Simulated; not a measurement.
# Ga2O6La2, a composed functional: a self-consistent calculation at fixed positions

Program: an electronic-structure code (development build), plane waves with its own PAW datasets. The cell is a slab in vacuum. It was generated, and needn't be a real material.

## Input

Lengths are in Å, energies in eV and positions fractional. Keys for the starting density, mixing and convergence are left out.

```yaml
crystal:
  lattice:
    - [5.621098, 0.0, 0.0]
    - [2.787063, 4.886119, 0.0]
    - [0.0, 0.0, 11.729624]
  atoms:
    - { symbol: Ga, position: [0.060844, 0.054117, 0.02767] }
    - { symbol: Ga, position: [0.719443, 0.685981, 0.238338] }
    - { symbol: O, position: [0.019589, 0.508271, 0.346674] }
    - { symbol: O, position: [0.908235, 0.849262, 0.125655] }
    - { symbol: O, position: [0.49653, 0.104746, 0.32628] }
    - { symbol: O, position: [0.40895, 0.846382, 0.133206] }
    - { symbol: O, position: [0.451397, 0.610242, 0.318282] }
    - { symbol: O, position: [0.881579, 0.304584, 0.1697] }
    - { symbol: La, position: [0.33598, 0.355006, 0.134685] }
    - { symbol: La, position: [0.079692, 0.986754, 0.335769] }
kpoints:
  mp_grid: { grid: [4, 4, 1], shift: [0.5, 0.0, 0.0] }
magnetization:
  spin_polarized: false
scf:
  occupations: { method: fermi_dirac, width: 0.0385 }
  lower_state_search: "off"
hamiltonian:
  pseudopotentials: { kind: paw }
  xc: { exchange: r2scan, correlation: pbesol }
basis:
  ecutwfc: 500
```

## Result

- Free energy: -23562.8051 eV per cell, -2356.2805 eV per atom (its zero depends on the PAW datasets)
- Energy extrapolated to zero smearing: -23562.7815 eV per cell
- Valence electrons: 84
- k-points at the start of the run: 8
- Spin: not polarised

Electrons near each atom are the smooth valence density's integral over a sphere (radii in Å: Ga 1.40, O 0.95, La 1.40). The spheres may overlap, only waves up to 11 Å⁻¹ are summed, and the values aren't ionic charges.

| Atom | Electrons |
|---|---|
| Ga 1 | 11.93 |
| Ga 2 | 12.54 |
| O 3 | 5.53 |
| O 4 | 5.63 |
| O 5 | 5.47 |
| O 6 | 5.65 |
| O 7 | 5.67 |
| O 8 | 5.68 |
| La 9 | 8.01 |
| La 10 | 8.19 |

Long-wave Fourier components of the smooth valence density, as its integral over the cell times exp(-iG·r), in electrons:

| h k l | d, Å | Re | Im |
|---|---|---|---|
| 0 0 1 | 11.730 | 17.2 | -60.4 |
| 0 0 2 | 5.865 | -18.0 | -8.23 |
| 0 1 0 | 4.886 | 7.83 | 5.80 |
| 1 0 0 | 4.883 | 9.37 | -1.38 |
| 1 1 0 | 4.862 | 0.37 | -12.7 |
| 0 1 1 | 4.510 | 18.3 | -1.52 |
| 0 1 -1 | 4.510 | 2.01 | -4.18 |
| 1 0 1 | 4.508 | 12.1 | -2.51 |
| 1 0 -1 | 4.508 | 4.58 | -1.88 |
| 1 1 1 | 4.492 | -0.89 | 0.11 |
| 1 1 -1 | 4.492 | 14.3 | -11.4 |
| 0 0 3 | 3.910 | 9.68 | -4.36 |
| 0 1 2 | 3.754 | 12.7 | -13.5 |
| 0 1 -2 | 3.754 | 13.4 | -6.72 |

This state isn't known to be the ground state.
